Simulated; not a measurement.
# Sc3YBi2, HSE06: a self-consistent calculation at fixed positions

Program: an electronic-structure code (development build), plane waves with its own PAW datasets. The cell is a known structure type with other elements put in, at an estimated volume. It was generated, and needn't be a real material.

## Input

Lengths are in Å, energies in eV and positions fractional. Keys for the starting density, mixing and convergence are left out.

```yaml
crystal:
  lattice:
    - [2.453374, 4.249365, 0.0]
    - [-2.453374, 4.249365, 0.0]
    - [0.0, 0.0, 7.841567]
  atoms:
    - { symbol: Sc, position: [0.3333, 0.3334, 0.647] }
    - { symbol: Sc, position: [0.6667, 0.6666, 0.353] }
    - { symbol: Sc, position: [0.0, 0.0, 0.5] }
    - { symbol: "Y", position: [0.0, 0.0, 0.0] }
    - { symbol: Bi, position: [0.3333, 0.3334, 0.25328] }
    - { symbol: Bi, position: [0.6667, 0.6666, 0.74672] }
kpoints:
  mp_grid: { grid: [3, 3, 1], shift: [0, 0, 0] }
magnetization:
  spin_polarized: false
scf:
  occupations: { method: fermi_dirac }
hamiltonian:
  pseudopotentials: { kind: paw }
  xc: hse06
basis:
  ecutwfc: 420
```

## Result

The hybrid ran on the mesh above. Its free energy and density were then corrected to a 4×4×3 mesh, by adding the change that a PBE run showed between the two meshes.

- Free energy: -35061.7212 eV per cell, -5843.6202 eV per atom (its zero depends on the PAW datasets)
- Valence electrons: 74
- k-points at the start of the run: 4
- Spin: not polarised

Electrons near each atom are the smooth valence density's integral over a sphere (radii in Å: Sc 1.40, Y 1.40, Bi 1.40). The spheres may overlap, only waves up to 11 Å⁻¹ are summed, and the values aren't ionic charges.

| Atom | Electrons |
|---|---|
| Sc 1 | 9.55 |
| Sc 2 | 9.55 |
| Sc 3 | 9.50 |
| Y 4 | 8.67 |
| Bi 5 | 13.02 |
| Bi 6 | 13.02 |

Long-wave Fourier components of the smooth valence density, as its integral over the cell times exp(-iG·r), in electrons:

| h k l | d, Å | Re | Im |
|---|---|---|---|
| 0 0 1 | 7.842 | -12.9 | 0.00 |
| 0 1 0 | 4.249 | -3.62 | 0.00 |
| 1 0 0 | 4.249 | -3.61 | 0.00 |
| 1 1 0 | 4.249 | -3.61 | 0.00 |
| 0 0 2 | 3.921 | -9.79 | 0.00 |
| 0 1 1 | 3.736 | -2.90 | 0.00 |
| 0 1 -1 | 3.736 | 10.4 | 0.00 |
| 1 0 1 | 3.736 | -2.91 | 0.00 |
| 1 0 -1 | 3.736 | 10.4 | 0.00 |
| 1 1 1 | 3.736 | 10.4 | 0.00 |
| 1 1 -1 | 3.736 | -2.91 | 0.00 |
| 0 1 2 | 2.882 | 10.5 | 0.00 |
| 0 1 -2 | 2.882 | 29.6 | 0.00 |
| 1 0 2 | 2.882 | 10.5 | 0.00 |

This state isn't known to be the ground state.
